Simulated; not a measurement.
# Se6Br2, PBE: a self-consistent calculation at fixed positions

Program: an electronic-structure code (development build), plane waves with its own PAW datasets. The cell is a known structure type with other elements put in, at an estimated volume. It was generated, and needn't be a real material.

## Input

Lengths are in Å, energies in eV and positions fractional. Keys for the starting density, mixing and convergence are left out.

```yaml
crystal:
  lattice:
    - [3.226981, 4.435201, 0.0]
    - [3.226981, -4.435201, 0.0]
    - [0.0, 0.0, -8.04347]
  atoms:
    - { symbol: Se, position: [0.1177, 0.8823, 0.032] }
    - { symbol: Se, position: [0.8823, 0.1177, 0.532] }
    - { symbol: Se, position: [0.5642, 0.4358, 0.7832] }
    - { symbol: Se, position: [0.4358, 0.5642, 0.2832] }
    - { symbol: Se, position: [0.2412, 0.7588, 0.6948] }
    - { symbol: Se, position: [0.7588, 0.2412, 0.1948] }
    - { symbol: Br, position: [0.3415, 0.6585, 0.928] }
    - { symbol: Br, position: [0.6585, 0.3415, 0.428] }
kpoints:
  mp_grid: { grid: [4, 4, 3], shift: [0.5, 0.5, 0.5] }
magnetization:
  spin_polarized: false
scf:
  occupations: { method: fermi_dirac }
  lower_state_search: "off"
hamiltonian:
  pseudopotentials: { kind: paw }
  xc: pbe
basis:
  ecutwfc: 420
```

## Result

- Free energy: -38369.2976 eV per cell, -4796.1622 eV per atom (its zero depends on the PAW datasets)
- Energy extrapolated to zero smearing: -38369.1719 eV per cell
- Valence electrons: 110
- k-points at the start of the run: 12
- Spin: not polarised

Electrons near each atom are the smooth valence density's integral over a sphere (radii in Å: Se 1.40, Br 1.40). The spheres may overlap, only waves up to 11 Å⁻¹ are summed, and the values aren't ionic charges.

| Atom | Electrons |
|---|---|
| Se 1 | 15.04 |
| Se 2 | 15.04 |
| Se 3 | 14.92 |
| Se 4 | 14.92 |
| Se 5 | 15.08 |
| Se 6 | 15.08 |
| Br 7 | 6.78 |
| Br 8 | 6.78 |

Long-wave Fourier components of the smooth valence density, as its integral over the cell times exp(-iG·r), in electrons:

| h k l | d, Å | Re | Im |
|---|---|---|---|
| 0 1 0 | 5.219 | -8.98 | 0.00 |
| 1 0 0 | 5.219 | -8.98 | 0.00 |
| 1 -1 0 | 4.435 | -8.98 | 0.00 |
| 0 1 1 | 4.378 | -14.1 | 13.0 |
| 0 1 -1 | 4.378 | 14.1 | 13.0 |
| 1 0 1 | 4.378 | 14.1 | -13.0 |
| 1 0 -1 | 4.378 | -14.1 | -13.0 |
| 0 0 2 | 4.022 | -14.4 | -9.40 |
| 1 -1 1 | 3.884 | 12.1 | -20.9 |
| 1 -1 -1 | 3.884 | -12.1 | -20.9 |
| 1 1 0 | 3.227 | 73.5 | 0.00 |
| 0 1 2 | 3.186 | 31.2 | -18.1 |
| 0 1 -2 | 3.186 | 31.2 | 18.1 |
| 1 0 2 | 3.186 | 31.2 | -18.1 |

This state isn't known to be the ground state.
